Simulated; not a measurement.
# S6, r2SCAN: a self-consistent calculation at fixed positions

Program: an electronic-structure code (development build), plane waves with its own PAW datasets. The cell is a known structure type with other elements put in, at an estimated volume. It was generated, and needn't be a real material.

## Input

Lengths are in Å, energies in eV and positions fractional. Keys for the starting density, mixing and convergence are left out.

```yaml
crystal:
  lattice:
    - [5.312929, 3.067424, 1.380679]
    - [-5.312929, 3.067424, 1.380679]
    - [0.0, -6.134838, 1.380679]
  atoms:
    - { symbol: S, position: [0.28066, 0.16251, 0.91818] }
    - { symbol: S, position: [0.91818, 0.28066, 0.16251] }
    - { symbol: S, position: [0.16251, 0.91818, 0.28066] }
    - { symbol: S, position: [0.71934, 0.83749, 0.08182] }
    - { symbol: S, position: [0.08182, 0.71934, 0.83749] }
    - { symbol: S, position: [0.83749, 0.08182, 0.71934] }
kpoints:
  mp_grid: { grid: [5, 5, 5], shift: [0.0, 0.0, 0.0] }
magnetization:
  spin_polarized: false
scf:
  occupations: { method: fermi_dirac, width: 0.0112 }
  lower_state_search: "off"
hamiltonian:
  pseudopotentials: { kind: paw }
  xc: r2scan
basis:
  ecutwfc: 500
```

## Result

- Free energy: -5433.8058 eV per cell, -905.6343 eV per atom (its zero depends on the PAW datasets)
- Energy extrapolated to zero smearing: -5433.8058 eV per cell
- Valence electrons: 36
- k-points at the start of the run: 23
- Spin: not polarised

Electrons near each atom are the smooth valence density's integral over a sphere (radii in Å: S 1.32). The spheres may overlap, only waves up to 11 Å⁻¹ are summed, and the values aren't ionic charges.

| Atom | Electrons |
|---|---|
| S 1 | 5.23 |
| S 2 | 5.23 |
| S 3 | 5.23 |
| S 4 | 5.23 |
| S 5 | 5.23 |
| S 6 | 5.23 |

Long-wave Fourier components of the smooth valence density, as its integral over the cell times exp(-iG·r), in electrons:

| h k l | d, Å | Re | Im |
|---|---|---|---|
| 0 1 -1 | 5.313 | 1.16 | 0.00 |
| 1 0 -1 | 5.313 | 1.16 | 0.00 |
| 1 -1 0 | 5.313 | 1.16 | 0.00 |
| 0 0 1 | 3.777 | 8.10 | 0.00 |
| 0 1 0 | 3.777 | 8.10 | 0.00 |
| 1 0 0 | 3.777 | 8.10 | 0.00 |
| 1 1 -1 | 3.078 | 1.33 | 0.00 |
| 1 -1 1 | 3.078 | 1.33 | 0.00 |
| 1 -1 -1 | 3.078 | 1.33 | 0.00 |
| 1 -2 1 | 3.067 | -5.48 | 0.00 |
| 2 -1 -1 | 3.067 | -5.48 | 0.00 |
| 1 1 -2 | 3.067 | -5.48 | 0.00 |
| 0 2 -1 | 2.664 | -10.2 | 0.00 |
| 1 -2 0 | 2.664 | -0.45 | 0.00 |

This state isn't known to be the ground state.
